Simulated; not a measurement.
# Si2Pt2La, PBE: a self-consistent calculation at fixed positions

Program: an electronic-structure code (development build), plane waves with its own PAW datasets. The cell is strained, with displaced atoms. It was generated, and needn't be a real material.

## Input

Lengths are in Å, energies in eV and positions fractional. Keys for the starting density, mixing and convergence are left out.

```yaml
crystal:
  lattice:
    - [-0.068037, 4.36753, -0.112541]
    - [4.559836, -0.068037, -0.056608]
    - [2.310787, 2.278747, -5.000491]
  atoms:
    - { symbol: Si, position: [0.355627, 0.31182, 0.283752] }
    - { symbol: Si, position: [0.594581, 0.600476, 0.779385] }
    - { symbol: Pt, position: [0.744224, 0.231737, 0.523919] }
    - { symbol: Pt, position: [0.25865, 0.729823, 0.500679] }
    - { symbol: La, position: [0.99773, 0.968145, 0.01783] }
kpoints:
  mp_grid: { grid: [5, 5, 4], shift: [0.5, 0.5, 0.5] }
magnetization:
  spin_polarized: false
scf:
  occupations: { method: fermi_dirac }
  lower_state_search: "off"
hamiltonian:
  pseudopotentials: { kind: paw }
  xc: pbe
basis:
  ecutwfc: 420
```

## Result

- Free energy: -32572.5653 eV per cell, -6514.5131 eV per atom (its zero depends on the PAW datasets)
- Energy extrapolated to zero smearing: -32572.5189 eV per cell
- Valence electrons: 55
- k-points at the start of the run: 50
- Spin: not polarised

Electrons near each atom are the smooth valence density's integral over a sphere (radii in Å: Si 1.40, Pt 1.40, La 1.40). The spheres may overlap, only waves up to 11 Å⁻¹ are summed, and the values aren't ionic charges.

| Atom | Electrons |
|---|---|
| Si 1 | 3.63 |
| Si 2 | 3.42 |
| Pt 3 | 17.07 |
| Pt 4 | 17.07 |
| La 5 | 8.18 |

Long-wave Fourier components of the smooth valence density, as its integral over the cell times exp(-iG·r), in electrons:

| h k l | d, Å | Re | Im |
|---|---|---|---|
| 0 0 1 | 4.910 | -22.2 | 1.46 |
| 0 1 1 | 4.176 | 5.14 | 0.39 |
| 0 1 0 | 4.092 | 3.43 | 0.52 |
| 1 0 1 | 4.066 | 2.58 | -0.42 |
| 1 0 0 | 3.910 | 1.86 | -0.34 |
| 1 -1 0 | 3.202 | -16.0 | 1.87 |
| 1 1 1 | 3.102 | -16.0 | 0.24 |
| 1 -1 1 | 2.706 | 22.0 | -4.89 |
| 0 1 2 | 2.693 | 1.17 | -0.09 |
| 1 1 2 | 2.691 | 22.6 | -0.89 |
| 1 0 2 | 2.687 | 6.10 | -1.23 |
| 1 -1 -1 | 2.658 | 22.3 | -1.21 |
| 0 1 -1 | 2.625 | 2.52 | 1.15 |
| 1 1 0 | 2.559 | 20.9 | 2.57 |

This state isn't known to be the ground state.
